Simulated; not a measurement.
# Ce2O2Se, PBE: a self-consistent calculation at fixed positions

Program: an electronic-structure code (development build), plane waves with its own PAW datasets. The cell is a known structure type with other elements put in, at an estimated volume. It was generated, and needn't be a real material.

## Input

Lengths are in Å, energies in eV and positions fractional. Keys for the starting density, mixing and convergence are left out.

```yaml
crystal:
  lattice:
    - [4.017576, 0.0, 0.0]
    - [-2.008788, 3.479324, 0.0]
    - [0.0, 0.0, 6.950141]
  atoms:
    - { symbol: Ce, position: [0.33333, 0.66666, 0.2783] }
    - { symbol: Ce, position: [0.66666, 0.33333, 0.7217] }
    - { symbol: O, position: [0.33333, 0.66666, 0.642] }
    - { symbol: O, position: [0.66666, 0.33333, 0.358] }
    - { symbol: Se, position: [0.0, 0.0, 0.0] }
kpoints:
  mp_grid: { grid: [5, 5, 3], shift: [0.0, 0.0, 0.0] }
magnetization:
  spin_polarized: false
scf:
  occupations: { method: cold, width: 0.01 }
  lower_state_search: "off"
hamiltonian:
  pseudopotentials: { kind: paw }
  xc: pbe
basis:
  ecutwfc: 420
```

## Result

- Free energy: -19764.6670 eV per cell, -3952.9334 eV per atom (its zero depends on the PAW datasets)
- Energy extrapolated to zero smearing: -19764.6671 eV per cell
- Valence electrons: 52
- k-points at the start of the run: 12
- Spin: not polarised

Electrons near each atom are the smooth valence density's integral over a sphere (radii in Å: Ce 1.40, O 0.95, Se 1.40). The spheres may overlap, only waves up to 11 Å⁻¹ are summed, and the values aren't ionic charges.

| Atom | Electrons |
|---|---|
| Ce 1 | 9.34 |
| Ce 2 | 9.34 |
| O 3 | 5.65 |
| O 4 | 5.65 |
| Se 5 | 15.18 |

Long-wave Fourier components of the smooth valence density, as its integral over the cell times exp(-iG·r), in electrons:

| h k l | d, Å | Re | Im |
|---|---|---|---|
| 0 0 1 | 6.950 | 4.18 | 0.00 |
| 0 1 0 | 3.479 | 1.31 | 0.00 |
| 1 0 0 | 3.479 | 1.31 | 0.00 |
| 1 -1 0 | 3.479 | 1.31 | 0.00 |
| 0 0 2 | 3.475 | -0.91 | 0.00 |
| 0 1 1 | 3.111 | 17.0 | 0.00 |
| 0 1 -1 | 3.111 | 12.9 | 0.00 |
| 1 0 1 | 3.111 | 12.9 | 0.00 |
| 1 0 -1 | 3.111 | 17.0 | 0.00 |
| 1 -1 1 | 3.111 | 17.0 | 0.00 |
| 1 -1 -1 | 3.111 | 12.9 | 0.00 |
| 0 1 2 | 2.459 | 17.7 | 0.00 |
| 0 1 -2 | 2.459 | 8.37 | 0.00 |
| 1 0 2 | 2.459 | 8.37 | 0.00 |

This state isn't known to be the ground state.
